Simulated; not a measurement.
# Ge2Cd2Ba, r2SCAN: a self-consistent calculation at fixed positions

Program: an electronic-structure code (development build), plane waves with its own PAW datasets. The cell is disordered. It was generated, and needn't be a real material.

## Input

Lengths are in Å, energies in eV and positions fractional. Keys for the starting density, mixing and convergence are left out.

```yaml
crystal:
  lattice:
    - [5.549398, 1.295308, -0.269894]
    - [-0.60423, 4.895632, 0.959743]
    - [0.365025, 0.638006, 4.686379]
  atoms:
    - { symbol: Ge, position: [0.851813, 0.058923, 0.797571] }
    - { symbol: Ge, position: [0.412034, 0.706414, 0.630719] }
    - { symbol: Cd, position: [0.897594, 0.640423, 0.545145] }
    - { symbol: Cd, position: [0.234352, 0.885444, 0.08724] }
    - { symbol: Ba, position: [0.563229, 0.303501, 0.247956] }
kpoints:
  mp_grid: { grid: [3, 4, 4], shift: [0.0, 0.5, 0.0] }
magnetization:
  spin_polarized: false
scf:
  occupations: { method: fermi_dirac, width: 0.1479 }
  lower_state_search: "off"
hamiltonian:
  pseudopotentials: { kind: paw }
  xc: r2scan
basis:
  ecutwfc: 500
```

## Result

- Free energy: -31106.1880 eV per cell, -6221.2376 eV per atom (its zero depends on the PAW datasets)
- Energy extrapolated to zero smearing: -31106.0978 eV per cell
- Valence electrons: 78
- k-points at the start of the run: 24
- Spin: not polarised

Electrons near each atom are the smooth valence density's integral over a sphere (radii in Å: Ge 1.40, Cd 1.40, Ba 1.40). The spheres may overlap, only waves up to 11 Å⁻¹ are summed, and the values aren't ionic charges.

| Atom | Electrons |
|---|---|
| Ge 1 | 12.87 |
| Ge 2 | 12.91 |
| Cd 3 | 18.76 |
| Cd 4 | 18.89 |
| Ba 5 | 7.51 |

Long-wave Fourier components of the smooth valence density, as its integral over the cell times exp(-iG·r), in electrons:

| h k l | d, Å | Re | Im |
|---|---|---|---|
| 1 0 0 | 5.676 | 6.11 | -0.78 |
| 0 1 0 | 4.761 | 7.80 | 25.3 |
| 0 0 1 | 4.507 | -6.24 | 9.85 |
| 0 1 1 | 3.930 | 17.9 | -10.9 |
| 1 1 0 | 3.803 | 16.9 | -4.81 |
| 1 0 1 | 3.584 | -14.8 | -8.83 |
| 1 -1 0 | 3.510 | -9.63 | -10.8 |
| 1 0 -1 | 3.478 | 10.2 | -20.7 |
| 1 1 1 | 3.383 | 16.8 | -3.57 |
| 1 -1 -1 | 3.098 | 18.0 | -4.80 |
| 0 1 -1 | 2.864 | 25.1 | -9.53 |
| 2 0 0 | 2.838 | -5.34 | 25.0 |
| 1 1 -1 | 2.587 | 20.0 | -6.57 |
| 2 1 0 | 2.530 | -28.1 | -4.67 |

This state isn't known to be the ground state.
